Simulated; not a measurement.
# V2F6, r2SCAN: a self-consistent calculation at fixed positions

Program: an electronic-structure code (development build), plane waves with its own PAW datasets. The cell matches entry 1000468 of the Crystallography Open Database, at 1.050 times its volume per atom.

## Input

Lengths are in Å, energies in eV and positions fractional. Keys for the starting density, mixing and convergence are left out.

```yaml
crystal:
  lattice:
    - [2.62616223, 1.51621232, 4.55241767]
    - [-2.62616223, 1.51621232, 4.55241767]
    - [0.0, -3.03243481, 4.55241767]
  atoms:
    - { symbol: V, position: [0.0, 0.0, 0.0], spin: 2.0 }
    - { symbol: V, position: [0.5, 0.5, 0.5], spin: 2.0 }
    - { symbol: F, position: [0.6501, 0.8499, 0.25] }
    - { symbol: F, position: [0.25, 0.6501, 0.8499] }
    - { symbol: F, position: [0.8499, 0.25, 0.6501] }
    - { symbol: F, position: [0.3499, 0.1501, 0.75] }
    - { symbol: F, position: [0.75, 0.3499, 0.1501] }
    - { symbol: F, position: [0.1501, 0.75, 0.3499] }
kpoints:
  mp_grid: { grid: [4, 4, 4], shift: [0.5, 0.5, 0.5] }
magnetization:
  spin_polarized: true
scf:
  occupations: { method: fermi_dirac }
hamiltonian:
  pseudopotentials: { kind: paw }
  xc: r2scan
basis:
  ecutwfc: 500
```

## Result

- Free energy: -10701.3953 eV per cell, -1337.6744 eV per atom (its zero depends on the PAW datasets)
- Energy extrapolated to zero smearing: -10701.3831 eV per cell
- Valence electrons: 68
- k-points at the start of the run: 32 (the crystal's symmetry wasn't imposed)
- Spin: collinear
- Total spin moment of the cell: about 4.0 μB

Electrons near each atom are the smooth valence density's integral over a sphere (radii in Å: V 1.40, F 0.96). The spheres may overlap, only waves up to 11 Å⁻¹ are summed, and the values aren't ionic charges. The spin moments are the program's own, from other spheres that don't overlap.

| Atom | Electrons | Spin moment, μB |
|---|---|---|
| V 1 | 12.57 | 1.57 |
| V 2 | 12.57 | 1.57 |
| F 3 | 6.76 | 0.01 |
| F 4 | 6.76 | 0.01 |
| F 5 | 6.76 | 0.02 |
| F 6 | 6.76 | 0.01 |
| F 7 | 6.76 | 0.01 |
| F 8 | 6.76 | 0.02 |

Long-wave Fourier components of the smooth valence density, as its integral over the cell times exp(-iG·r), in electrons:

| h k l | d, Å | Re | Im |
|---|---|---|---|
| 0 0 1 | 4.316 | -0.03 | 0.00 |
| 1 0 0 | 4.316 | 0.03 | 0.00 |
| 0 1 1 | 3.786 | 26.0 | 0.00 |
| 1 0 1 | 3.786 | 26.0 | 0.00 |
| 1 1 0 | 3.786 | 26.0 | 0.00 |
| 1 1 2 | 2.731 | 8.86 | 0.00 |
| 1 2 1 | 2.731 | 8.85 | 0.00 |
| 2 1 1 | 2.731 | 8.86 | 0.00 |
| 0 1 -1 | 2.626 | 1.54 | 0.00 |
| 1 0 -1 | 2.626 | 1.55 | 0.00 |
| 1 -1 0 | 2.626 | 1.54 | 0.00 |
| 1 2 2 | 2.342 | 0.04 | 0.00 |
| 2 2 1 | 2.342 | -0.04 | 0.00 |
| 2 2 2 | 2.276 | -14.0 | 0.00 |

This state isn't known to be the ground state.
